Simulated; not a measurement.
# I6Si2, PBE: a self-consistent calculation at fixed positions

Program: an electronic-structure code (development build), plane waves with its own PAW datasets. The cell is disordered. It was generated, and needn't be a real material.

## Input

Lengths are in Å, energies in eV and positions fractional. Keys for the starting density, mixing and convergence are left out.

```yaml
crystal:
  lattice:
    - [7.085934, 1.08364, 0.728977]
    - [0.573863, 6.67351, 0.101194]
    - [-1.173124, -0.716791, 6.870874]
  atoms:
    - { symbol: I, position: [0.49385, 0.727925, 0.280301] }
    - { symbol: I, position: [0.858365, 0.475649, 0.612557] }
    - { symbol: I, position: [0.611462, 0.004385, 0.722629] }
    - { symbol: I, position: [0.034589, 0.732024, 0.038954] }
    - { symbol: I, position: [0.173389, 0.241647, 0.239019] }
    - { symbol: I, position: [0.682179, 0.167803, 0.222045] }
    - { symbol: Si, position: [0.324118, 0.525594, 0.639156] }
    - { symbol: Si, position: [0.052649, 0.962527, 0.566171] }
kpoints:
  mp_grid: { grid: [3, 3, 3], shift: [0.5, 0.5, 0.5] }
magnetization:
  spin_polarized: false
scf:
  occupations: { method: fermi_dirac }
  lower_state_search: "off"
hamiltonian:
  pseudopotentials: { kind: paw }
  xc: pbe
basis:
  ecutwfc: 420
```

## Result

- Free energy: -46343.7748 eV per cell, -5792.9718 eV per atom (its zero depends on the PAW datasets)
- Energy extrapolated to zero smearing: -46343.6199 eV per cell
- Valence electrons: 110
- k-points at the start of the run: 14
- Spin: not polarised

Electrons near each atom are the smooth valence density's integral over a sphere (radii in Å: I 1.40, Si 1.40). The spheres may overlap, only waves up to 11 Å⁻¹ are summed, and the values aren't ionic charges.

| Atom | Electrons |
|---|---|
| I 1 | 14.92 |
| I 2 | 14.93 |
| I 3 | 14.95 |
| I 4 | 14.94 |
| I 5 | 14.93 |
| I 6 | 14.92 |
| Si 7 | 2.41 |
| Si 8 | 2.42 |

Long-wave Fourier components of the smooth valence density, as its integral over the cell times exp(-iG·r), in electrons:

| h k l | d, Å | Re | Im |
|---|---|---|---|
| 1 0 0 | 6.990 | -0.16 | 14.5 |
| 0 0 1 | 6.959 | -3.16 | -20.5 |
| 0 1 0 | 6.487 | 4.55 | 0.15 |
| 1 1 0 | 5.414 | -13.7 | 3.36 |
| 1 0 -1 | 5.084 | 24.1 | -14.0 |
| 0 1 -1 | 4.960 | 15.0 | 9.84 |
| 1 0 1 | 4.793 | -5.83 | -4.21 |
| 0 1 1 | 4.556 | -0.01 | 7.18 |
| 1 1 -1 | 4.537 | 13.8 | 34.1 |
| 1 -1 0 | 4.290 | -21.5 | 7.28 |
| 1 1 1 | 4.050 | -2.13 | 10.9 |
| 1 -1 1 | 3.685 | 13.5 | -21.3 |
| 1 -1 -1 | 3.619 | -10.1 | 5.31 |
| 2 0 0 | 3.495 | 7.43 | -21.6 |

This state isn't known to be the ground state.
